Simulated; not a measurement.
# Cu4Sb4S8, a composed functional: a self-consistent calculation at fixed positions

Program: an electronic-structure code (development build), plane waves with its own PAW datasets. The cell is disordered. It was generated, and needn't be a real material.

## Input

Lengths are in Å, energies in eV and positions fractional. Keys for the starting density, mixing and convergence are left out.

```yaml
crystal:
  lattice:
    - [5.965581, -0.335077, -0.93708]
    - [-0.072436, 8.376342, -0.440925]
    - [-0.390822, 1.209255, 6.723023]
  atoms:
    - { symbol: Cu, position: [0.701603, 0.422119, 0.458447] }
    - { symbol: Cu, position: [0.690329, 0.325958, 0.05764] }
    - { symbol: Cu, position: [0.239389, 0.908831, 0.689196] }
    - { symbol: Cu, position: [0.237772, 0.200503, 0.878997] }
    - { symbol: Sb, position: [0.017583, 0.181164, 0.417483] }
    - { symbol: Sb, position: [0.276748, 0.452842, 0.153144] }
    - { symbol: Sb, position: [0.743881, 0.121102, 0.745596] }
    - { symbol: Sb, position: [0.02387, 0.591695, 0.751123] }
    - { symbol: S, position: [0.651623, 0.66704, 0.149357] }
    - { symbol: S, position: [0.382641, 0.080668, 0.283815] }
    - { symbol: S, position: [0.731614, 0.958143, 0.215096] }
    - { symbol: S, position: [0.577566, 0.596946, 0.790258] }
    - { symbol: S, position: [0.290184, 0.828705, 0.098834] }
    - { symbol: S, position: [0.068558, 0.663715, 0.339873] }
    - { symbol: S, position: [0.293631, 0.430943, 0.564829] }
    - { symbol: S, position: [0.610345, 0.849275, 0.544764] }
kpoints:
  mp_grid: { grid: [3, 2, 3], shift: [0.0, 0.0, 0.0] }
magnetization:
  spin_polarized: false
scf:
  occupations: { method: fermi_dirac }
  lower_state_search: "off"
hamiltonian:
  pseudopotentials: { kind: paw }
  xc: { exchange: pbe, correlation: pbe }
basis:
  ecutwfc: 420
```

## Result

- Free energy: -59645.6898 eV per cell, -3727.8556 eV per atom (its zero depends on the PAW datasets)
- Energy extrapolated to zero smearing: -59645.5352 eV per cell
- Valence electrons: 184
- k-points at the start of the run: 10
- Spin: not polarised

Electrons near each atom are the smooth valence density's integral over a sphere (radii in Å: Cu 1.40, Sb 1.40, S 1.32). The spheres may overlap, only waves up to 11 Å⁻¹ are summed, and the values aren't ionic charges.

| Atom | Electrons |
|---|---|
| Cu 1 | 18.18 |
| Cu 2 | 18.09 |
| Cu 3 | 18.06 |
| Cu 4 | 18.09 |
| Sb 5 | 12.97 |
| Sb 6 | 12.94 |
| Sb 7 | 12.87 |
| Sb 8 | 12.91 |
| S 9 | 5.10 |
| S 10 | 5.09 |
| S 11 | 5.10 |
| S 12 | 5.11 |
| S 13 | 5.04 |
| S 14 | 5.10 |
| S 15 | 5.22 |
| S 16 | 5.07 |

Long-wave Fourier components of the smooth valence density, as the integral over the cell of the density times exp(-iG·r), in electrons:

| h k l | d, Å | Re | Im |
|---|---|---|---|
| 0 1 0 | 8.319 | -11.6 | -32.8 |
| 0 0 1 | 6.632 | -2.25 | 14.1 |
| 1 0 0 | 5.899 | 0.45 | -5.56 |
| 0 1 1 | 5.507 | -10.2 | 8.44 |
| 1 0 -1 | 4.965 | -28.2 | -20.2 |
| 0 1 -1 | 4.915 | 3.03 | -30.2 |
| 1 -1 0 | 4.880 | -10.7 | -18.9 |
| 1 1 0 | 4.747 | 16.8 | -16.6 |
| 1 -1 -1 | 4.490 | -7.46 | 9.18 |
| 0 2 0 | 4.159 | 2.14 | 7.24 |
| 1 1 -1 | 4.068 | -12.8 | 22.5 |
| 1 0 1 | 4.004 | 5.17 | 0.34 |
| 0 2 1 | 3.724 | -2.05 | -5.46 |
| 1 1 1 | 3.681 | -3.48 | 9.60 |

This state isn't known to be the ground state.
